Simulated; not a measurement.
# CoHgCl3, PBE with spin-orbit coupling: a self-consistent calculation at fixed positions

Program: an electronic-structure code (development build), plane waves with its own PAW datasets. The cell is a known structure type with other elements put in, then strained and with its atoms displaced. It was generated, and needn't be a real material.

## Input

Lengths are in Å, energies in eV and positions fractional. Keys for the starting density, mixing and convergence are left out.

```yaml
crystal:
  lattice:
    - [4.999649, -0.104632, -0.003682]
    - [-0.104632, 5.168011, -0.036347]
    - [-0.003682, -0.036347, 4.943228]
  atoms:
    - { symbol: Co, position: [0.949045, 0.023321, 0.013402] }
    - { symbol: Hg, position: [0.486997, 0.470306, 0.498886] }
    - { symbol: Cl, position: [0.004889, 0.47025, 0.51923] }
    - { symbol: Cl, position: [0.394005, 0.979157, 0.442981] }
    - { symbol: Cl, position: [0.500778, 0.438412, 0.006936] }
kpoints:
  mp_grid: { grid: [4, 4, 4], shift: [0.0, 0.5, 0.0] }
magnetization:
  noncollinear: true
  spin_orbit: true
scf:
  occupations: { method: cold, width: 0.2134 }
hamiltonian:
  pseudopotentials: { kind: paw_fr }
  xc: pbe
basis:
  ecutwfc: 420
```

## Result

- Free energy: -22215.8375 eV per cell, -4443.1675 eV per atom (its zero depends on the PAW datasets)
- Energy extrapolated to zero smearing: -22215.8227 eV per cell
- Valence electrons: 58
- k-points at the start of the run: 32
- Spin: spinor wavefunctions, with every site's spin moment under 0.01 μB

Electrons near each atom are the smooth valence density's integral over a sphere (radii in Å: Co 1.39, Hg 1.40, Cl 1.28). The spheres may overlap, only waves up to 11 Å⁻¹ are summed, and the values aren't ionic charges.

| Atom | Electrons |
|---|---|
| Co 1 | 15.60 |
| Hg 2 | 18.66 |
| Cl 3 | 6.25 |
| Cl 4 | 6.19 |
| Cl 5 | 6.26 |

Long-wave Fourier components of the smooth valence density, as its integral over the cell times exp(-iG·r), in electrons:

| h k l | d, Å | Re | Im |
|---|---|---|---|
| 0 1 0 | 5.164 | -6.70 | -7.71 |
| 1 0 0 | 4.997 | -6.65 | -0.23 |
| 0 0 1 | 4.943 | -6.77 | -2.88 |
| 1 -1 0 | 3.667 | 22.3 | 1.62 |
| 0 1 -1 | 3.597 | 23.3 | 2.17 |
| 0 1 1 | 3.545 | 23.2 | -3.62 |
| 1 1 0 | 3.519 | 23.4 | 3.81 |
| 1 0 -1 | 3.517 | 21.7 | 7.05 |
| 1 0 1 | 3.511 | 20.6 | 8.83 |
| 1 -1 1 | 2.958 | 7.82 | 5.95 |
| 1 -1 -1 | 2.933 | 8.30 | 6.99 |
| 1 1 -1 | 2.882 | 9.42 | 3.68 |
| 1 1 1 | 2.852 | 8.33 | 1.99 |
| 0 2 0 | 2.582 | 28.4 | 4.16 |

A later search on this cell and these settings reached a state 274 meV per atom lower, so the state above isn't the ground state.
